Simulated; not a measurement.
# Cl8Tl2PdHg2, r2SCAN: a self-consistent calculation at fixed positions

Program: an electronic-structure code (development build), plane waves with its own PAW datasets. The cell is a crystal's, with a point defect. It was generated, and needn't be a real material.

## Input

Lengths are in Å, energies in eV and positions fractional. Keys for the starting density, mixing and convergence are left out.

```yaml
crystal:
  lattice:
    - [5.643175, 3.477192, -0.044942]
    - [5.617261, -3.433446, 0.039713]
    - [3.202913, 0.128221, -9.429358]
  atoms:
    - { symbol: Cl, position: [0.926131, 0.922289, 0.68994] }
    - { symbol: Cl, position: [0.079739, 0.075306, 0.302847] }
    - { symbol: Tl, position: [0.383577, 0.382061, 0.831472] }
    - { symbol: Tl, position: [0.59602, 0.564478, 0.169999] }
    - { symbol: Pd, position: [0.001281, 0.009535, 0.00411] }
    - { symbol: Cl, position: [0.343427, 0.344801, 0.505381] }
    - { symbol: Cl, position: [0.640258, 0.671854, 0.503894] }
    - { symbol: Cl, position: [0.124067, 0.149374, 0.584236] }
    - { symbol: Hg, position: [0.861836, 0.83579, 0.419583] }
    - { symbol: Cl, position: [0.918909, 0.34734, 0.854703] }
    - { symbol: Hg, position: [0.602272, 0.110649, 0.133999] }
    - { symbol: Cl, position: [0.1197, 0.623585, 0.129501] }
    - { symbol: Cl, position: [0.371797, 0.906088, 0.872458] }
kpoints:
  mp_grid: { grid: [3, 3, 2], shift: [0.0, 0.0, 0.0] }
magnetization:
  spin_polarized: false
scf:
  occupations: { method: fermi_dirac }
  lower_state_search: "off"
hamiltonian:
  pseudopotentials: { kind: paw }
  xc: r2scan
total_charge: -1
basis:
  ecutwfc: 500
```

## Result

- Free energy: -66228.2911 eV per cell, -5094.4839 eV per atom (its zero depends on the PAW datasets)
- Energy extrapolated to zero smearing: -66228.2223 eV per cell
- Valence electrons: 141
- k-points at the start of the run: 10
- Spin: not polarised

Electrons near each atom are the smooth valence density's integral over a sphere (radii in Å: Cl 1.28, Tl 1.40, Pd 1.40, Hg 1.40). The spheres may overlap, only waves up to 11 Å⁻¹ are summed, and the values aren't ionic charges.

| Atom | Electrons |
|---|---|
| Cl 1 | 6.16 |
| Cl 2 | 6.19 |
| Tl 3 | 11.12 |
| Tl 4 | 11.12 |
| Pd 5 | 17.52 |
| Cl 6 | 6.19 |
| Cl 7 | 6.47 |
| Cl 8 | 6.19 |
| Hg 9 | 18.77 |
| Cl 10 | 6.30 |
| Hg 11 | 18.65 |
| Cl 12 | 6.24 |
| Cl 13 | 6.27 |

Long-wave Fourier components of the smooth valence density, as its integral over the cell times exp(-iG·r), in electrons:

| h k l | d, Å | Re | Im |
|---|---|---|---|
| 0 0 1 | 9.426 | 14.7 | -14.9 |
| 0 1 0 | 5.800 | 25.6 | -1.95 |
| 1 0 0 | 5.796 | 9.43 | 12.4 |
| 1 1 1 | 5.453 | 32.7 | -2.32 |
| 1 0 1 | 5.434 | 12.0 | -0.21 |
| 1 1 0 | 5.330 | 12.1 | 21.6 |
| 0 1 1 | 5.320 | 16.4 | -24.2 |
| 0 0 2 | 4.713 | 14.6 | -3.45 |
| 0 1 -1 | 4.630 | -3.15 | -8.70 |
| 1 0 -1 | 4.556 | -26.0 | -9.66 |
| 1 1 2 | 4.280 | 5.01 | -1.81 |
| 1 1 -1 | 4.107 | 10.7 | -1.77 |
| 1 0 2 | 4.067 | 22.7 | 17.9 |
| 0 1 2 | 3.970 | 6.55 | 5.33 |

This state isn't known to be the ground state.
